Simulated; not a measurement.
# Co6N4Ge4, r2SCAN: a self-consistent calculation at fixed positions

Program: an electronic-structure code (development build), plane waves with its own PAW datasets. The cell is a known structure type with other elements put in, at an estimated volume. It was generated, and needn't be a real material.

## Input

Lengths are in Å, energies in eV and positions fractional. Keys for the starting density, mixing and convergence are left out.

```yaml
crystal:
  lattice:
    - [7.71594, 0.0, 0.0]
    - [0.0, 3.245802, 0.0]
    - [-3.248048, 0.0, 7.45114]
  atoms:
    - { symbol: Co, position: [0.0287, 0.25, 0.1739] }
    - { symbol: Co, position: [0.9713, 0.75, 0.8261] }
    - { symbol: "N", position: [0.0715, 0.25, 0.6764] }
    - { symbol: "N", position: [0.9285, 0.75, 0.3236] }
    - { symbol: "N", position: [0.183, 0.25, 0.0003] }
    - { symbol: "N", position: [0.817, 0.75, 0.9997] }
    - { symbol: Ge, position: [0.2468, 0.25, 0.8472] }
    - { symbol: Ge, position: [0.7532, 0.75, 0.1528] }
    - { symbol: Ge, position: [0.4218, 0.25, 0.4455] }
    - { symbol: Ge, position: [0.5782, 0.75, 0.5545] }
    - { symbol: Co, position: [0.6143, 0.25, 0.8558] }
    - { symbol: Co, position: [0.3857, 0.75, 0.1442] }
    - { symbol: Co, position: [0.8123, 0.25, 0.4416] }
    - { symbol: Co, position: [0.1877, 0.75, 0.5584] }
kpoints:
  mp_grid: { grid: [3, 6, 3], shift: [0.0, 0.0, 0.5] }
magnetization:
  spin_polarized: false
scf:
  occupations: { method: gaussian, width: 0.1917 }
  lower_state_search: "off"
hamiltonian:
  pseudopotentials: { kind: paw }
  xc: r2scan
basis:
  ecutwfc: 500
```

## Result

- Free energy: -49512.4871 eV per cell, -3536.6062 eV per atom (its zero depends on the PAW datasets)
- Energy extrapolated to zero smearing: -49512.3129 eV per cell
- Valence electrons: 178
- k-points at the start of the run: 20
- Spin: not polarised

Electrons near each atom are the smooth valence density's integral over a sphere (radii in Å: Co 1.39, N 1.02, Ge 1.40). The spheres may overlap, only waves up to 11 Å⁻¹ are summed, and the values aren't ionic charges.

| Atom | Electrons |
|---|---|
| Co 1 | 16.28 |
| Co 2 | 16.28 |
| N 3 | 5.29 |
| N 4 | 5.29 |
| N 5 | 5.26 |
| N 6 | 5.26 |
| Ge 7 | 15.75 |
| Ge 8 | 15.75 |
| Ge 9 | 13.82 |
| Ge 10 | 13.82 |
| Co 11 | 16.24 |
| Co 12 | 16.24 |
| Co 13 | 16.34 |
| Co 14 | 16.34 |

Long-wave Fourier components of the smooth valence density, as its integral over the cell times exp(-iG·r), in electrons:

| h k l | d, Å | Re | Im |
|---|---|---|---|
| 0 0 1 | 7.451 | 0.19 | 0.00 |
| 1 0 0 | 7.073 | 9.49 | 0.00 |
| 1 0 -1 | 6.617 | 0.47 | 0.00 |
| 1 0 1 | 4.337 | 16.7 | 0.00 |
| 1 0 -2 | 4.026 | -4.18 | 0.00 |
| 2 0 -1 | 3.845 | -30.9 | 0.00 |
| 0 0 2 | 3.726 | 10.5 | 0.00 |
| 2 0 0 | 3.537 | 0.39 | 0.00 |
| 2 0 -2 | 3.309 | -11.4 | 0.00 |
| 0 1 1 | 2.976 | 3.96 | 0.00 |
| 0 1 -1 | 2.976 | -3.96 | 0.00 |
| 1 1 0 | 2.950 | -2.31 | 0.00 |
| 1 -1 0 | 2.950 | 2.31 | 0.00 |
| 1 1 -1 | 2.914 | 7.81 | 0.00 |

This state isn't known to be the ground state.
